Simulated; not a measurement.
# Ba2Bi2Zn2, r2SCAN: a self-consistent calculation at fixed positions

Program: an electronic-structure code (development build), plane waves with its own PAW datasets. The cell is a known structure type with other elements put in, then strained and with its atoms displaced. It was generated, and needn't be a real material.

## Input

Lengths are in Å, energies in eV and positions fractional. Keys for the starting density, mixing and convergence are left out.

```yaml
crystal:
  lattice:
    - [2.337351, 4.147332, -0.049095]
    - [-2.271673, 4.109414, -0.06161]
    - [0.027623, -0.141075, 10.286218]
  atoms:
    - { symbol: Ba, position: [0.984986, 0.995169, 0.002809] }
    - { symbol: Ba, position: [0.999646, 0.018256, 0.506466] }
    - { symbol: Bi, position: [0.357973, 0.342448, 0.251616] }
    - { symbol: Bi, position: [0.681817, 0.676828, 0.746122] }
    - { symbol: Zn, position: [0.323418, 0.369174, 0.752748] }
    - { symbol: Zn, position: [0.670555, 0.658608, 0.247285] }
kpoints:
  mp_grid: { grid: [5, 5, 2], shift: [0.5, 0.0, 0.5] }
magnetization:
  spin_polarized: false
scf:
  occupations: { method: fermi_dirac, width: 0.0839 }
  lower_state_search: "off"
hamiltonian:
  pseudopotentials: { kind: paw }
  xc: r2scan
basis:
  ecutwfc: 500
```

## Result

- Free energy: -43405.9756 eV per cell, -7234.3293 eV per atom (its zero depends on the PAW datasets)
- Energy extrapolated to zero smearing: -43405.9294 eV per cell
- Valence electrons: 74
- k-points at the start of the run: 25
- Spin: not polarised

Electrons near each atom are the smooth valence density's integral over a sphere (radii in Å: Ba 1.40, Bi 1.40, Zn 1.40). The spheres may overlap, only waves up to 11 Å⁻¹ are summed, and the values aren't ionic charges.

| Atom | Electrons |
|---|---|
| Ba 1 | 7.37 |
| Ba 2 | 7.37 |
| Bi 3 | 13.01 |
| Bi 4 | 13.02 |
| Zn 5 | 11.24 |
| Zn 6 | 11.23 |

Long-wave Fourier components of the smooth valence density, as its integral over the cell times exp(-iG·r), in electrons:

| h k l | d, Å | Re | Im |
|---|---|---|---|
| 0 0 1 | 10.283 | -0.08 | 0.20 |
| 0 0 2 | 5.142 | -31.4 | -1.10 |
| 1 1 0 | 4.127 | -7.40 | 2.49 |
| 1 0 0 | 4.052 | -9.44 | 1.70 |
| 0 1 0 | 3.996 | -11.8 | 1.22 |
| 1 1 -1 | 3.866 | 0.02 | 3.23 |
| 1 1 1 | 3.794 | -0.05 | -0.67 |
| 1 0 -1 | 3.781 | -0.15 | -2.21 |
| 1 0 1 | 3.759 | 0.17 | 2.81 |
| 0 1 -1 | 3.748 | 2.10 | 0.75 |
| 0 1 1 | 3.702 | -2.03 | 0.39 |
| 0 0 3 | 3.428 | 0.02 | 0.32 |
| 1 1 -2 | 3.262 | 24.2 | -1.78 |
| 1 0 -2 | 3.195 | 23.4 | -0.23 |

This state isn't known to be the ground state.
